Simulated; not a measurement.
# SbIrMn, r2SCAN: a self-consistent calculation at fixed positions

Program: an electronic-structure code (development build), plane waves with its own PAW datasets. The cell is a known structure type with other elements put in, then strained and with its atoms displaced. It was generated, and needn't be a real material.

## Input

Lengths are in Å, energies in eV and positions fractional. Keys for the starting density, mixing and convergence are left out.

```yaml
crystal:
  lattice:
    - [-0.042078, 2.943734, 3.144333]
    - [3.164435, -0.101832, 3.204087]
    - [3.04707, 2.886124, 0.015533]
  atoms:
    - { symbol: Sb, position: [0.011494, 0.000191, 0.972352] }
    - { symbol: Ir, position: [0.254791, 0.237911, 0.25053] }
    - { symbol: Mn, position: [0.46251, 0.505058, 0.522118] }
kpoints:
  mp_grid: { grid: [5, 5, 5], shift: [0.0, 0.5, 0.0] }
magnetization:
  spin_polarized: false
scf:
  occupations: { method: fermi_dirac }
  lower_state_search: "off"
hamiltonian:
  pseudopotentials: { kind: paw }
  xc: r2scan
basis:
  ecutwfc: 500
```

## Result

- Free energy: -22350.3361 eV per cell, -7450.1120 eV per atom (its zero depends on the PAW datasets)
- Energy extrapolated to zero smearing: -22350.2362 eV per cell
- Valence electrons: 47
- k-points at the start of the run: 63
- Spin: not polarised

Electrons near each atom are the smooth valence density's integral over a sphere (radii in Å: Sb 1.40, Ir 1.40, Mn 1.40). The spheres may overlap, only waves up to 11 Å⁻¹ are summed, and the values aren't ionic charges.

| Atom | Electrons |
|---|---|
| Sb 1 | 13.25 |
| Ir 2 | 16.16 |
| Mn 3 | 14.33 |

Long-wave Fourier components of the smooth valence density, as the integral over the cell of the density times exp(-iG·r), in electrons:

| h k l | d, Å | Re | Im |
|---|---|---|---|
| 0 1 0 | 3.667 | -0.40 | -11.4 |
| 1 0 0 | 3.577 | -1.41 | -15.0 |
| 1 1 1 | 3.505 | -1.89 | 11.7 |
| 0 0 1 | 3.485 | -1.48 | -8.11 |
| 1 1 0 | 3.166 | 9.21 | 1.02 |
| 0 1 1 | 3.123 | 9.13 | -1.01 |
| 1 0 1 | 2.963 | 9.13 | 2.22 |
| 1 2 1 | 2.250 | 21.9 | 1.76 |
| 1 -1 0 | 2.208 | 21.1 | 1.01 |
| 1 0 -1 | 2.198 | 20.6 | 1.25 |
| 0 1 -1 | 2.178 | 20.9 | 0.28 |
| 2 1 1 | 2.149 | 20.4 | 2.65 |
| 1 1 2 | 2.095 | 19.8 | 1.32 |
| 1 2 0 | 1.924 | -2.16 | 3.45 |

This state isn't known to be the ground state. Spin polarisation was switched off, and a magnetic state may lie much lower.
